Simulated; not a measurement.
# Mn4Sb4S4, PBE: a self-consistent calculation at fixed positions

Program: an electronic-structure code (development build), plane waves with its own PAW datasets. The cell is a known structure type with other elements put in, then strained and with its atoms displaced. It was generated, and needn't be a real material.

## Input

Lengths are in Å, energies in eV and positions fractional. Keys for the starting density, mixing and convergence are left out.

```yaml
crystal:
  lattice:
    - [6.240454, 0.079178, 0.208434]
    - [0.077994, 6.130596, 0.208901]
    - [2.543916, 0.226275, 5.606158]
  atoms:
    - { symbol: Mn, position: [0.68854, 0.004226, 0.308414] }
    - { symbol: Mn, position: [0.295205, 0.523054, 0.201095] }
    - { symbol: Mn, position: [0.290875, 0.986943, 0.708952] }
    - { symbol: Mn, position: [0.690081, 0.495294, 0.809722] }
    - { symbol: Sb, position: [0.14487, 0.129487, 0.138377] }
    - { symbol: Sb, position: [0.854278, 0.636375, 0.370628] }
    - { symbol: Sb, position: [0.847357, 0.880221, 0.877787] }
    - { symbol: Sb, position: [0.154696, 0.358558, 0.635585] }
    - { symbol: S, position: [0.640174, 0.152866, 0.665227] }
    - { symbol: S, position: [0.364991, 0.654615, 0.816835] }
    - { symbol: S, position: [0.346476, 0.857623, 0.323179] }
    - { symbol: S, position: [0.644578, 0.354184, 0.179996] }
kpoints:
  mp_grid: { grid: [3, 3, 3], shift: [0.5, 0.5, 0.5] }
magnetization:
  spin_polarized: false
scf:
  occupations: { method: fermi_dirac }
  lower_state_search: "off"
hamiltonian:
  pseudopotentials: { kind: paw }
  xc: pbe
basis:
  ecutwfc: 420
```

## Result

- Free energy: -45144.1540 eV per cell, -3762.0128 eV per atom (its zero depends on the PAW datasets)
- Energy extrapolated to zero smearing: -45143.9634 eV per cell
- Valence electrons: 144
- k-points at the start of the run: 14
- Spin: not polarised

Electrons near each atom are the smooth valence density's integral over a sphere (radii in Å: Mn 1.40, Sb 1.40, S 1.32). The spheres may overlap, only waves up to 11 Å⁻¹ are summed, and the values aren't ionic charges.

| Atom | Electrons |
|---|---|
| Mn 1 | 15.03 |
| Mn 2 | 14.96 |
| Mn 3 | 15.08 |
| Mn 4 | 14.96 |
| Sb 5 | 13.14 |
| Sb 6 | 13.21 |
| Sb 7 | 13.15 |
| Sb 8 | 13.17 |
| S 9 | 5.39 |
| S 10 | 5.54 |
| S 11 | 5.45 |
| S 12 | 5.45 |

Long-wave Fourier components of the smooth valence density, as its integral over the cell times exp(-iG·r), in electrons:

| h k l | d, Å | Re | Im |
|---|---|---|---|
| 0 1 0 | 6.118 | 1.91 | 1.48 |
| 1 0 0 | 5.597 | 0.85 | -1.05 |
| 0 0 1 | 5.508 | 0.43 | -0.51 |
| 1 0 1 | 5.260 | 0.76 | -0.55 |
| 0 1 1 | 4.240 | 2.18 | 0.95 |
| 1 -1 0 | 4.143 | 14.4 | 0.67 |
| 1 1 0 | 4.116 | -12.0 | -0.83 |
| 1 1 1 | 4.110 | 40.5 | -0.11 |
| 0 1 -1 | 3.961 | -1.10 | 0.41 |
| 1 -1 1 | 3.877 | 37.1 | 2.81 |
| 1 0 -1 | 3.268 | -0.42 | 1.11 |
| 2 0 1 | 3.113 | -0.01 | -0.44 |
| 1 0 2 | 3.067 | -33.5 | 3.20 |
| 0 2 0 | 3.059 | 35.5 | -1.18 |

This state isn't known to be the ground state.
